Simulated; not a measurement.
# SbO6EuBa2, a composed functional: a self-consistent calculation at fixed positions

Program: an electronic-structure code (development build), plane waves with its own PAW datasets. The cell is disordered. It was generated, and needn't be a real material.

## Input

Lengths are in Å, energies in eV and positions fractional. Keys for the starting density, mixing and convergence are left out.

```yaml
crystal:
  lattice:
    - [6.358969, 0.061663, -0.629055]
    - [-0.669132, 5.269354, -0.517345]
    - [-0.575963, -0.833395, 5.297534]
  atoms:
    - { symbol: Sb, position: [0.407617, 0.09833, 0.9153] }
    - { symbol: O, position: [0.337209, 0.172946, 0.305134] }
    - { symbol: O, position: [0.007572, 0.480446, 0.442188] }
    - { symbol: O, position: [0.127797, 0.922819, 0.074472] }
    - { symbol: O, position: [0.654788, 0.427504, 0.451755] }
    - { symbol: O, position: [0.624317, 0.945387, 0.185847] }
    - { symbol: O, position: [0.1479, 0.266271, 0.075956] }
    - { symbol: Eu, position: [0.361036, 0.712204, 0.388633] }
    - { symbol: Ba, position: [0.932607, 0.968691, 0.604384] }
    - { symbol: Ba, position: [0.786138, 0.53346, 0.971459] }
kpoints:
  mp_grid: { grid: [3, 4, 4], shift: [0.0, 0.5, 0.5] }
magnetization:
  spin_polarized: false
scf:
  occupations: { method: fermi_dirac }
  lower_state_search: "off"
hamiltonian:
  pseudopotentials: { kind: paw }
  xc: { exchange: { slater: 0.6, rpbe: 0.4 }, correlation: pbe }
basis:
  ecutwfc: 420
```

## Result

- Free energy: -29920.8057 eV per cell, -2992.0806 eV per atom (its zero depends on the PAW datasets)
- Energy extrapolated to zero smearing: -29920.3305 eV per cell
- Valence electrons: 88
- k-points at the start of the run: 24
- Spin: not polarised

Electrons near each atom are the smooth valence density's integral over a sphere (radii in Å: Sb 1.40, O 0.95, Eu 1.40, Ba 1.40). The spheres may overlap, only waves up to 11 Å⁻¹ are summed, and the values aren't ionic charges.

| Atom | Electrons |
|---|---|
| Sb 1 | 13.20 |
| O 2 | 5.42 |
| O 3 | 5.41 |
| O 4 | 5.51 |
| O 5 | 5.37 |
| O 6 | 5.53 |
| O 7 | 5.49 |
| Eu 8 | 14.70 |
| Ba 9 | 7.44 |
| Ba 10 | 7.44 |

Long-wave Fourier components of the smooth valence density, as its integral over the cell times exp(-iG·r), in electrons:

| h k l | d, Å | Re | Im |
|---|---|---|---|
| 1 0 0 | 6.173 | -8.61 | -12.6 |
| 0 1 0 | 5.120 | 8.04 | -0.09 |
| 0 0 1 | 5.094 | 0.84 | -16.0 |
| 1 0 -1 | 4.486 | 6.92 | -8.11 |
| 1 -1 0 | 4.296 | -5.00 | -10.3 |
| 0 1 -1 | 4.206 | 9.18 | -15.0 |
| 1 1 0 | 3.661 | -7.73 | -10.5 |
| 1 1 -1 | 3.583 | -15.5 | -1.51 |
| 1 0 1 | 3.539 | -8.03 | 1.99 |
| 1 -1 1 | 3.378 | 13.9 | -9.75 |
| 0 1 1 | 3.213 | 18.4 | -7.28 |
| 1 -1 -1 | 3.198 | -3.65 | -16.2 |
| 2 0 0 | 3.087 | 0.61 | 8.12 |
| 2 0 -1 | 2.970 | 2.06 | -12.1 |

This state isn't known to be the ground state.
